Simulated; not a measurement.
# S8Rh4, PBEsol: a self-consistent calculation at fixed positions

Program: an electronic-structure code (development build), plane waves with its own PAW datasets. The cell matches entry 1539204 of the Crystallography Open Database, at 1.001 times its volume per atom.

## Input

Lengths are in Å, energies in eV and positions fractional. Keys for the starting density, mixing and convergence are left out.

```yaml
crystal:
  lattice:
    - [5.58608449, 0.0, 0.0]
    - [0.0, 5.58608449, 0.0]
    - [0.0, 0.0, 5.58608449]
  atoms:
    - { symbol: S, position: [0.38, 0.38, 0.38] }
    - { symbol: S, position: [0.12, 0.62, 0.88] }
    - { symbol: S, position: [0.88, 0.12, 0.62] }
    - { symbol: S, position: [0.62, 0.88, 0.12] }
    - { symbol: S, position: [0.62, 0.62, 0.62] }
    - { symbol: S, position: [0.88, 0.38, 0.12] }
    - { symbol: S, position: [0.12, 0.88, 0.38] }
    - { symbol: S, position: [0.38, 0.12, 0.88] }
    - { symbol: Rh, position: [0.0, 0.0, 0.0] }
    - { symbol: Rh, position: [0.5, 0.0, 0.5] }
    - { symbol: Rh, position: [0.5, 0.5, 0.0] }
    - { symbol: Rh, position: [0.0, 0.5, 0.5] }
kpoints:
  mp_grid: { grid: [3, 3, 3], shift: [0.0, 0.0, 0.0] }
magnetization:
  spin_polarized: false
scf:
  occupations: { method: fermi_dirac }
hamiltonian:
  pseudopotentials: { kind: paw }
  xc: pbesol
basis:
  ecutwfc: 420
```

## Result

- Free energy: -32440.3749 eV per cell, -2703.3646 eV per atom (its zero depends on the PAW datasets)
- Energy extrapolated to zero smearing: -32440.2583 eV per cell
- Valence electrons: 116
- k-points at the start of the run: 4
- Spin: not polarised

Electrons near each atom are the smooth valence density's integral over a sphere (radii in Å: S 1.32, Rh 1.40). The spheres may overlap, only waves up to 11 Å⁻¹ are summed, and the values aren't ionic charges.

| Atom | Electrons |
|---|---|
| S 1 | 5.56 |
| S 2 | 5.56 |
| S 3 | 5.56 |
| S 4 | 5.56 |
| S 5 | 5.56 |
| S 6 | 5.56 |
| S 7 | 5.56 |
| S 8 | 5.56 |
| Rh 9 | 16.78 |
| Rh 10 | 16.78 |
| Rh 11 | 16.78 |
| Rh 12 | 16.78 |

Long-wave Fourier components of the smooth valence density, as its integral over the cell times exp(-iG·r), in electrons:

| h k l | d, Å | Re | Im |
|---|---|---|---|
| 1 1 1 | 3.225 | 36.4 | 0.00 |
| 1 1 -1 | 3.225 | 36.4 | 0.00 |
| 1 -1 1 | 3.225 | 36.4 | 0.00 |
| 1 -1 -1 | 3.225 | 36.4 | 0.00 |
| 0 0 2 | 2.793 | 41.1 | 0.00 |
| 0 2 0 | 2.793 | 41.1 | 0.00 |
| 2 0 0 | 2.793 | 41.1 | 0.00 |
| 0 2 1 | 2.498 | 9.43 | 0.00 |
| 0 2 -1 | 2.498 | -9.43 | 0.00 |
| 1 0 2 | 2.498 | 9.43 | 0.00 |
| 1 0 -2 | 2.498 | -9.43 | 0.00 |
| 2 1 0 | 2.498 | 9.43 | 0.00 |
| 2 -1 0 | 2.498 | -9.43 | 0.00 |
| 1 1 2 | 2.280 | -5.36 | 0.00 |

This state isn't known to be the ground state.
